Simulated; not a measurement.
# Os4Pu2, PBE +U: a self-consistent calculation at fixed positions

Program: an electronic-structure code (development build), plane waves with its own PAW datasets. The cell matches entry 2300520 of the Crystallography Open Database, at 1.024 times its volume per atom.

## Input

Lengths are in Å, energies in eV and positions fractional. Keys for the starting density, mixing and convergence are left out.

```yaml
crystal:
  lattice:
    - [0.0, 3.79469674, 3.79469674]
    - [3.79469674, 0.0, 3.79469674]
    - [3.79469674, 3.79469674, 0.0]
  atoms:
    - { symbol: Os, position: [0.625, 0.625, 0.625] }
    - { symbol: Os, position: [0.125, 0.625, 0.625] }
    - { symbol: Os, position: [0.625, 0.625, 0.125] }
    - { symbol: Os, position: [0.625, 0.125, 0.625] }
    - { symbol: Pu, position: [0.0, 0.0, 0.0] }
    - { symbol: Pu, position: [0.25, 0.25, 0.25] }
kpoints:
  mp_grid: { grid: [4, 4, 4], shift: [0.0, 0.0, 0.0] }
magnetization:
  spin_polarized: true
scf:
  occupations: { method: fermi_dirac }
hamiltonian:
  pseudopotentials: { kind: paw }
  xc: pbe
  hubbard:
    projectors: all-electron-ortho-atomic
    sites:
      - { species: Os, l: d, u: 4.53, j: 0.72 }
      - { species: Pu, l: f, u: 4.63, j: 0.75 }
basis:
  ecutwfc: 420
```

## Result

- Free energy: -75664.2739 eV per cell, -12610.7123 eV per atom (its zero depends on the PAW datasets)
- Energy extrapolated to zero smearing: -75664.1982 eV per cell
- Valence electrons: 96
- k-points at the start of the run: 36 (the crystal's symmetry wasn't imposed)
- Spin: collinear
- Total spin moment of the cell: about -6.4 μB

Electrons near each atom are the smooth valence density's integral over a sphere (radii in Å: Os 1.40, Pu 1.40). The spheres may overlap, only waves up to 11 Å⁻¹ are summed, and the values aren't ionic charges. The spin moments are the program's own, from other spheres that don't overlap.

| Atom | Electrons | Spin moment, μB |
|---|---|---|
| Os 1 | 15.06 | 0.99 |
| Os 2 | 15.06 | 0.99 |
| Os 3 | 15.06 | 1.01 |
| Os 4 | 15.06 | 1.01 |
| Pu 5 | 13.33 | -4.93 |
| Pu 6 | 13.33 | -4.93 |

Long-wave Fourier components of the smooth valence density, as the integral over the cell of the density times exp(-iG·r), in electrons:

| h k l | d, Å | Re | Im |
|---|---|---|---|
| 0 0 1 | 4.382 | -6.36 | 6.36 |
| 0 1 0 | 4.382 | -6.36 | 6.36 |
| 1 0 0 | 4.382 | -6.37 | 6.37 |
| 1 1 1 | 4.382 | -6.37 | -6.37 |
| 0 1 -1 | 2.683 | 12.5 | 0.00 |
| 1 0 -1 | 2.683 | 12.5 | 0.00 |
| 1 1 2 | 2.683 | 12.5 | 0.00 |
| 1 2 1 | 2.683 | 12.5 | 0.00 |
| 1 -1 0 | 2.683 | 12.5 | 0.00 |
| 2 1 1 | 2.683 | 12.5 | 0.00 |
| 0 1 2 | 2.288 | 13.9 | 13.9 |
| 0 2 1 | 2.288 | 13.9 | 13.9 |
| 1 0 2 | 2.288 | 13.9 | 13.9 |
| 1 1 -1 | 2.288 | 13.9 | -13.9 |

This state isn't known to be the ground state. An open f shell has many self-consistent states, and a run often ends in a higher one.
